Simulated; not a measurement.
# HCs2Ge6, r2SCAN: a self-consistent calculation at fixed positions

Program: an electronic-structure code (development build), plane waves with its own PAW datasets. The cell is a known structure type with other elements put in, at an estimated volume, with no exact symmetry. It was generated, and needn't be a real material.

## Input

Lengths are in Å, energies in eV and positions fractional. Keys for the starting density, mixing and convergence are left out.

```yaml
crystal:
  lattice:
    - [-0.00304478, 4.70895664, 4.74688619]
    - [4.74087102, 0.03501545, 4.70882596]
    - [4.76876456, 4.69879096, 0.00712191]
  atoms:
    - { symbol: H, position: [0.982005, 0.022822, 0.012212] }
    - { symbol: Cs, position: [0.247667, 0.233929, 0.264361] }
    - { symbol: Cs, position: [0.758943, 0.765234, 0.760818] }
    - { symbol: Ge, position: [0.233501, 0.76106, 0.7666] }
    - { symbol: Ge, position: [0.813387, 0.246036, 0.749683] }
    - { symbol: Ge, position: [0.742557, 0.222653, 0.244411] }
    - { symbol: Ge, position: [0.205453, 0.786436, 0.243582] }
    - { symbol: Ge, position: [0.746449, 0.776319, 0.244147] }
    - { symbol: Ge, position: [0.223188, 0.216764, 0.798469] }
kpoints:
  mp_grid: { grid: [4, 4, 4], shift: [0.0, 0.0, 0.0] }
magnetization:
  spin_polarized: false
scf:
  occupations: { method: fermi_dirac, width: 0.032 }
  lower_state_search: "off"
hamiltonian:
  pseudopotentials: { kind: paw }
  xc: r2scan
basis:
  ecutwfc: 500
```

## Result

- Free energy: -37198.7633 eV per cell, -4133.1959 eV per atom (its zero depends on the PAW datasets)
- Energy extrapolated to zero smearing: -37198.7576 eV per cell
- Valence electrons: 103
- k-points at the start of the run: 36
- Spin: not polarised

Electrons near each atom are the smooth valence density's integral over a sphere (radii in Å: H 0.66, Cs 1.40, Ge 1.40). The spheres may overlap, only waves up to 11 Å⁻¹ are summed, and the values aren't ionic charges.

| Atom | Electrons |
|---|---|
| H 1 | 0.58 |
| Cs 2 | 6.83 |
| Cs 3 | 6.81 |
| Ge 4 | 12.57 |
| Ge 5 | 12.69 |
| Ge 6 | 12.65 |
| Ge 7 | 12.63 |
| Ge 8 | 12.58 |
| Ge 9 | 12.68 |

Long-wave Fourier components of the smooth valence density, as its integral over the cell times exp(-iG·r), in electrons:

| h k l | d, Å | Re | Im |
|---|---|---|---|
| 1 0 0 | 5.472 | 11.9 | -0.18 |
| 1 1 1 | 5.468 | 11.0 | -0.41 |
| 0 0 1 | 5.456 | 7.03 | -0.65 |
| 0 1 0 | 5.414 | 12.6 | -0.19 |
| 0 1 1 | 4.756 | 13.3 | -4.23 |
| 1 1 0 | 4.724 | 13.1 | -3.22 |
| 1 0 1 | 4.686 | 14.6 | 2.01 |
| 1 0 -1 | 3.363 | -12.2 | -7.77 |
| 1 1 2 | 3.347 | -11.6 | -3.24 |
| 2 1 1 | 3.343 | -9.19 | 4.36 |
| 1 2 1 | 3.341 | -11.6 | -8.60 |
| 1 -1 0 | 3.329 | -10.3 | 0.24 |
| 0 1 -1 | 3.311 | -10.8 | 1.78 |
| 0 1 2 | 2.869 | -3.60 | -0.53 |

This state isn't known to be the ground state.
